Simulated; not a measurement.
# MgPNi3, revPBE: a self-consistent calculation at fixed positions

Program: an electronic-structure code (development build), plane waves with its own PAW datasets. The cell is a known structure type with other elements put in, then strained and with its atoms displaced. It was generated, and needn't be a real material.

## Input

Lengths are in Å, energies in eV and positions fractional. Keys for the starting density, mixing and convergence are left out.

```yaml
crystal:
  lattice:
    - [4.168996, -0.13237, 0.085515]
    - [-0.13237, 3.861665, 0.075336]
    - [0.085515, 0.075336, 3.847412]
  atoms:
    - { symbol: Mg, position: [0.946885, 0.021375, 0.949611] }
    - { symbol: P, position: [0.487597, 0.493924, 0.512723] }
    - { symbol: Ni, position: [0.965831, 0.447334, 0.46925] }
    - { symbol: Ni, position: [0.512374, 0.018966, 0.478349] }
    - { symbol: Ni, position: [0.550274, 0.487674, 0.998091] }
kpoints:
  mp_grid: { grid: [4, 5, 5], shift: [0.0, 0.0, 0.5] }
magnetization:
  spin_polarized: false
scf:
  occupations: { method: methfessel_paxton, width: 0.0312 }
  lower_state_search: "off"
hamiltonian:
  pseudopotentials: { kind: paw }
  xc: revpbe
basis:
  ecutwfc: 420
```

## Result

- Free energy: -20212.9496 eV per cell, -4042.5899 eV per atom (its zero depends on the PAW datasets)
- Energy extrapolated to zero smearing: -20212.9495 eV per cell
- Valence electrons: 69
- k-points at the start of the run: 51
- Spin: not polarised

Electrons near each atom are the smooth valence density's integral over a sphere (radii in Å: Mg 1.40, P 1.39, Ni 1.38). The spheres may overlap, only waves up to 11 Å⁻¹ are summed, and the values aren't ionic charges.

| Atom | Electrons |
|---|---|
| Mg 1 | 9.18 |
| P 2 | 7.38 |
| Ni 3 | 18.23 |
| Ni 4 | 18.59 |
| Ni 5 | 18.59 |

Long-wave Fourier components of the smooth valence density, as its integral over the cell times exp(-iG·r), in electrons:

| h k l | d, Å | Re | Im |
|---|---|---|---|
| 1 0 0 | 4.159 | -10.3 | 11.8 |
| 0 1 0 | 3.853 | -9.23 | -9.07 |
| 0 0 1 | 3.842 | -9.87 | -2.07 |
| 1 -1 0 | 2.926 | -6.48 | -0.91 |
| 1 0 1 | 2.887 | -4.52 | 3.70 |
| 0 1 1 | 2.779 | -6.62 | 6.36 |
| 1 0 -1 | 2.761 | -4.40 | 1.52 |
| 1 1 0 | 2.736 | -3.12 | -5.78 |
| 0 1 -1 | 2.666 | -5.17 | 1.45 |
| 1 -1 1 | 2.328 | 37.7 | 3.12 |
| 1 -1 -1 | 2.328 | 39.0 | -8.41 |
| 1 1 1 | 2.293 | 36.1 | 7.54 |
| 1 1 -1 | 2.170 | 37.2 | -3.37 |
| 2 0 0 | 2.079 | 34.3 | 0.19 |

This state isn't known to be the ground state.
